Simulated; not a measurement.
# Na, LDA: a self-consistent calculation at fixed positions

Program: an electronic-structure code (development build), plane waves with its own PAW datasets. The system is an isolated atom, molecule or cluster in a periodic box.

## Input

Lengths are in Å, energies in eV and positions fractional. Keys for the starting density, mixing and convergence are left out.

```yaml
crystal:
  lattice:
    - [11.448273, 0.0, 0.0]
    - [0.0, 9.421717, 0.0]
    - [0.0, 0.0, 8.35075]
  atoms:
    - { symbol: Na, position: [0.020324, 0.430128, 0.284116] }
kpoints:
  mp_grid: { grid: [1, 1, 1], shift: [0.0, 0.0, 0.0] }
magnetization:
  spin_polarized: false
scf:
  occupations: { method: gaussian, width: 0.0569 }
  lower_state_search: "off"
hamiltonian:
  pseudopotentials: { kind: paw }
  xc: lda
basis:
  ecutwfc: 420
```

## Result

- Free energy: -1465.2617 eV per cell, -1465.2617 eV per atom (its zero depends on the PAW datasets)
- Energy extrapolated to zero smearing: -1465.2457 eV per cell
- Valence electrons: 9
- k-points at the start of the run: 1
- Spin: not polarised

Electrons near each atom are the smooth valence density's integral over a sphere (radii in Å: Na 1.40). The spheres may overlap, only waves up to 11 Å⁻¹ are summed, and the values aren't ionic charges.

| Atom | Electrons |
|---|---|
| Na 1 | 8.16 |

Long-wave Fourier components of the smooth valence density, as its integral over the cell times exp(-iG·r), in electrons:

| h k l | d, Å | Re | Im |
|---|---|---|---|
| 1 0 0 | 11.448 | 8.58 | -1.10 |
| 0 1 0 | 9.422 | -7.69 | -3.61 |
| 0 0 1 | 8.351 | -1.78 | -8.17 |
| 1 1 0 | 7.275 | -7.85 | -2.52 |
| 1 -1 0 | 7.275 | -6.95 | 4.42 |
| 1 0 1 | 6.747 | -2.73 | -7.66 |
| 1 0 -1 | 6.747 | -0.70 | 8.10 |
| 0 1 1 | 6.249 | -1.79 | 7.82 |
| 0 1 -1 | 6.249 | 4.88 | -6.37 |
| 2 0 0 | 5.724 | 7.68 | -2.01 |
| 1 1 1 | 5.485 | -0.76 | 7.81 |
| 1 1 -1 | 5.485 | 3.94 | -6.79 |
| 1 -1 1 | 5.485 | 5.52 | 5.57 |
| 1 -1 -1 | 5.485 | -2.71 | -7.36 |

This state isn't known to be the ground state.
